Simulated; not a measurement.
# Sr2MgO6Si2, a composed functional: a self-consistent calculation at fixed positions

Program: an electronic-structure code (development build), plane waves with its own PAW datasets. The cell is a known structure type with other elements put in, then strained and with its atoms displaced. It was generated, and needn't be a real material.

## Input

Lengths are in Å, energies in eV and positions fractional. Keys for the starting density, mixing and convergence are left out.

```yaml
crystal:
  lattice:
    - [-0.062136, 5.43637, 0.055553]
    - [4.813994, -2.772673, 0.114298]
    - [2.93017, -0.092959, -5.711123]
  atoms:
    - { symbol: Sr, position: [0.293852, 0.587316, 0.166933] }
    - { symbol: Sr, position: [0.725458, 0.422766, 0.815839] }
    - { symbol: Mg, position: [0.498938, 0.993009, 0.51177] }
    - { symbol: O, position: [0.74644, 0.967968, 0.753308] }
    - { symbol: O, position: [0.785302, 0.058112, 0.225034] }
    - { symbol: O, position: [0.250493, 0.018437, 0.247367] }
    - { symbol: O, position: [0.231981, 0.951317, 0.773968] }
    - { symbol: O, position: [0.232572, 0.468405, 0.66965] }
    - { symbol: O, position: [0.748097, 0.533377, 0.347075] }
    - { symbol: Si, position: [0.070171, 0.147568, 0.738488] }
    - { symbol: Si, position: [0.958582, 0.896726, 0.259423] }
kpoints:
  mp_grid: { grid: [4, 4, 3], shift: [0.5, 0.0, 0.5] }
magnetization:
  spin_polarized: false
scf:
  occupations: { method: fermi_dirac, width: 0.0256 }
  lower_state_search: "off"
hamiltonian:
  pseudopotentials: { kind: paw }
  xc: { exchange: { b88: 0.4, pbe: 0.6 }, correlation: lda }
basis:
  ecutwfc: 420
```

## Result

- Free energy: -13887.9511 eV per cell, -1262.5410 eV per atom (its zero depends on the PAW datasets)
- Energy extrapolated to zero smearing: -13887.9463 eV per cell
- Valence electrons: 74
- k-points at the start of the run: 24
- Spin: not polarised

Electrons near each atom are the smooth valence density's integral over a sphere (radii in Å: Sr 1.40, Mg 1.40, O 0.95, Si 1.40). The spheres may overlap, only waves up to 11 Å⁻¹ are summed, and the values aren't ionic charges.

| Atom | Electrons |
|---|---|
| Sr 1 | 8.01 |
| Sr 2 | 8.01 |
| Mg 3 | 9.24 |
| O 4 | 5.96 |
| O 5 | 5.89 |
| O 6 | 6.07 |
| O 7 | 5.83 |
| O 8 | 6.01 |
| O 9 | 5.84 |
| Si 10 | 8.03 |
| Si 11 | 8.33 |

Long-wave Fourier components of the smooth valence density, as its integral over the cell times exp(-iG·r), in electrons:

| h k l | d, Å | Re | Im |
|---|---|---|---|
| 0 0 1 | 5.795 | -6.15 | 1.33 |
| 1 -1 0 | 4.624 | -6.78 | 0.70 |
| 1 0 0 | 4.577 | -4.72 | -0.30 |
| 0 1 1 | 4.516 | -0.60 | -0.52 |
| 0 1 0 | 4.320 | 10.0 | 0.50 |
| 1 -1 -1 | 4.150 | 5.02 | 2.34 |
| 1 0 1 | 4.026 | 5.81 | -1.12 |
| 1 0 -1 | 3.273 | 6.51 | -0.55 |
| 1 -1 1 | 3.243 | 4.28 | -0.68 |
| 0 1 2 | 3.100 | -1.89 | -0.27 |
| 0 1 -1 | 2.915 | -6.65 | 0.10 |
| 0 0 2 | 2.897 | -21.5 | -1.22 |
| 1 -1 -2 | 2.785 | -23.6 | -1.49 |
| 1 -2 -1 | 2.774 | 11.2 | -1.42 |

This state isn't known to be the ground state.
